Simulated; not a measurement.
# F6Br2, BLYP: a self-consistent calculation at fixed positions

Program: an electronic-structure code (development build), plane waves with its own PAW datasets. The cell matches entry 1536698 of the Crystallography Open Database, at 1.029 times its volume per atom.

## Input

Lengths are in Å, energies in eV and positions fractional. Keys for the starting density, mixing and convergence are left out.

```yaml
crystal:
  lattice:
    - [2.683075, 3.68765, 0.0]
    - [2.683075, -3.68765, 0.0]
    - [0.0, 0.0, -6.687747]
  atoms:
    - { symbol: F, position: [0.1177, 0.8823, 0.032] }
    - { symbol: F, position: [0.8823, 0.1177, 0.532] }
    - { symbol: F, position: [0.5642, 0.4358, 0.7832] }
    - { symbol: F, position: [0.4358, 0.5642, 0.2832] }
    - { symbol: F, position: [0.2412, 0.7588, 0.6948] }
    - { symbol: F, position: [0.7588, 0.2412, 0.1948] }
    - { symbol: Br, position: [0.3415, 0.6585, 0.928] }
    - { symbol: Br, position: [0.6585, 0.3415, 0.428] }
kpoints:
  mp_grid: { grid: [4, 4, 3], shift: [0.0, 0.0, 0.0] }
magnetization:
  spin_polarized: false
scf:
  occupations: { method: gaussian, width: 0.0128 }
  lower_state_search: "off"
hamiltonian:
  pseudopotentials: { kind: paw }
  xc: blyp
basis:
  ecutwfc: 420
```

## Result

- Free energy: -10444.0844 eV per cell, -1305.5105 eV per atom (its zero depends on the PAW datasets)
- Energy extrapolated to zero smearing: -10444.0844 eV per cell
- Valence electrons: 56
- k-points at the start of the run: 14
- Spin: not polarised

Electrons near each atom are the smooth valence density's integral over a sphere (radii in Å: F 0.96, Br 1.40). The spheres may overlap, only waves up to 11 Å⁻¹ are summed, and the values aren't ionic charges.

| Atom | Electrons |
|---|---|
| F 1 | 6.69 |
| F 2 | 6.69 |
| F 3 | 6.67 |
| F 4 | 6.67 |
| F 5 | 6.70 |
| F 6 | 6.70 |
| Br 7 | 6.91 |
| Br 8 | 6.91 |

Long-wave Fourier components of the smooth valence density, as its integral over the cell times exp(-iG·r), in electrons:

| h k l | d, Å | Re | Im |
|---|---|---|---|
| 0 1 0 | 4.339 | -6.02 | 0.00 |
| 1 0 0 | 4.339 | -6.02 | 0.00 |
| 1 -1 0 | 3.688 | -5.14 | 0.00 |
| 0 1 1 | 3.640 | -7.29 | 7.94 |
| 0 1 -1 | 3.640 | 7.29 | 7.94 |
| 1 0 1 | 3.640 | 7.29 | -7.94 |
| 1 0 -1 | 3.640 | -7.29 | -7.94 |
| 0 0 2 | 3.344 | -4.75 | -2.21 |
| 1 -1 1 | 3.229 | 4.57 | -7.34 |
| 1 -1 -1 | 3.229 | -4.57 | -7.34 |
| 1 1 0 | 2.683 | 33.8 | 0.00 |
| 0 1 2 | 2.649 | 13.5 | -8.71 |
| 0 1 -2 | 2.649 | 13.5 | 8.71 |
| 1 0 2 | 2.649 | 13.5 | -8.71 |

This state isn't known to be the ground state.
